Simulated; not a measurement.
# Se, r2SCAN: a self-consistent calculation at fixed positions

Program: an electronic-structure code (development build), plane waves with its own PAW datasets. The system is an isolated atom, molecule or cluster in a periodic box.

## Input

Lengths are in Å, energies in eV and positions fractional. Keys for the starting density, mixing and convergence are left out.

```yaml
crystal:
  lattice:
    - [10.728602, 0.0, 0.0]
    - [0.0, 9.809493, 0.0]
    - [0.0, 0.0, 8.597613]
  atoms:
    - { symbol: Se, position: [0.2978, 0.620756, 0.345131] }
kpoints:
  mp_grid: { grid: [1, 1, 1], shift: [0.0, 0.0, 0.0] }
magnetization:
  spin_polarized: false
scf:
  occupations: { method: cold, width: 0.0619 }
  lower_state_search: "off"
hamiltonian:
  pseudopotentials: { kind: paw }
  xc: r2scan
basis:
  ecutwfc: 500
```

## Result

- Free energy: -5474.2911 eV per cell, -5474.2911 eV per atom (its zero depends on the PAW datasets)
- Energy extrapolated to zero smearing: -5474.2759 eV per cell
- Valence electrons: 16
- k-points at the start of the run: 1
- Spin: not polarised

Electrons near each atom are the smooth valence density's integral over a sphere (radii in Å: Se 1.40). The spheres may overlap, only waves up to 11 Å⁻¹ are summed, and the values aren't ionic charges.

| Atom | Electrons |
|---|---|
| Se 1 | 14.46 |

Long-wave Fourier components of the smooth valence density, as its integral over the cell times exp(-iG·r), in electrons:

| h k l | d, Å | Re | Im |
|---|---|---|---|
| 1 0 0 | 10.729 | -4.56 | -14.7 |
| 0 1 0 | 9.809 | -11.1 | 10.5 |
| 0 0 1 | 8.598 | -8.49 | -12.5 |
| 1 1 0 | 7.239 | 12.9 | 7.22 |
| 1 -1 0 | 7.239 | -6.53 | 13.2 |
| 1 0 1 | 6.709 | -9.07 | 11.4 |
| 1 0 -1 | 6.709 | 13.9 | 4.27 |
| 0 1 1 | 6.466 | 14.1 | 3.08 |
| 0 1 -1 | 6.466 | -2.32 | -14.3 |
| 1 1 1 | 5.538 | -1.20 | -13.9 |
| 1 1 -1 | 5.538 | -12.5 | 6.22 |
| 1 -1 1 | 5.538 | 13.8 | -1.94 |
| 1 -1 -1 | 5.538 | -6.88 | -12.2 |
| 2 0 0 | 5.364 | -11.4 | 7.83 |

This state isn't known to be the ground state.
